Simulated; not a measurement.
# YO3H3, r2SCAN: a self-consistent calculation at fixed positions

Program: an electronic-structure code (development build), plane waves with its own PAW datasets. The system is an isolated atom, molecule or cluster in a periodic box.

## Input

Lengths are in Å, energies in eV and positions fractional. Keys for the starting density, mixing and convergence are left out.

```yaml
crystal:
  lattice:
    - [12.440517, 0.0, 0.0]
    - [0.0, 10.018958, 0.0]
    - [0.0, 0.0, 12.38774]
  atoms:
    - { symbol: "Y", position: [0.536746614, 0.46359776, 0.507321462] }
    - { symbol: O, position: [0.340035268, 0.469484651, 0.460408234] }
    - { symbol: H, position: [0.308661172, 0.559610477, 0.432013203] }
    - { symbol: O, position: [0.607315741, 0.535355178, 0.687205317] }
    - { symbol: H, position: [0.629407776, 0.616736149, 0.690023815] }
    - { symbol: O, position: [0.66788059, 0.383263851, 0.356302125] }
    - { symbol: H, position: [0.691338828, 0.449270241, 0.309976185] }
kpoints:
  mp_grid: { grid: [1, 1, 1], shift: [0.0, 0.0, 0.0] }
magnetization:
  spin_polarized: false
scf:
  occupations: { method: fermi_dirac, width: 0.0875 }
  lower_state_search: "off"
hamiltonian:
  pseudopotentials: { kind: paw }
  xc: r2scan
basis:
  ecutwfc: 500
```

## Result

- Free energy: -5611.4421 eV per cell, -801.6346 eV per atom (its zero depends on the PAW datasets)
- Energy extrapolated to zero smearing: -5611.4421 eV per cell
- Valence electrons: 32
- k-points at the start of the run: 1
- Spin: not polarised

Electrons near each atom are the smooth valence density's integral over a sphere (radii in Å: Y 1.40, O 0.95, H 0.66). The spheres may overlap, only waves up to 11 Å⁻¹ are summed, and the values aren't ionic charges.

| Atom | Electrons |
|---|---|
| Y 1 | 8.45 |
| O 2 | 5.66 |
| H 3 | 0.87 |
| O 4 | 5.86 |
| H 5 | 1.38 |
| O 6 | 5.78 |
| H 7 | 1.18 |

Long-wave Fourier components of the smooth valence density, as its integral over the cell times exp(-iG·r), in electrons:

| h k l | d, Å | Re | Im |
|---|---|---|---|
| 1 0 0 | 12.441 | -21.8 | 6.89 |
| 0 0 1 | 12.388 | -23.3 | -0.62 |
| 0 1 0 | 10.019 | -28.3 | -5.65 |
| 1 0 1 | 8.778 | 15.4 | -3.37 |
| 1 0 -1 | 8.778 | 17.1 | 0.11 |
| 1 1 0 | 7.803 | 22.0 | -1.89 |
| 1 -1 0 | 7.803 | 17.2 | -8.19 |
| 0 1 1 | 7.790 | 15.4 | 4.34 |
| 0 1 -1 | 7.790 | 26.3 | 5.33 |
| 1 1 1 | 6.602 | -11.4 | -4.15 |
| 1 1 -1 | 6.602 | -21.0 | -0.58 |
| 1 -1 1 | 6.602 | -14.5 | 9.76 |
| 1 -1 -1 | 6.602 | -11.8 | -2.32 |
| 2 0 0 | 6.220 | 1.82 | -9.91 |

This state isn't known to be the ground state.
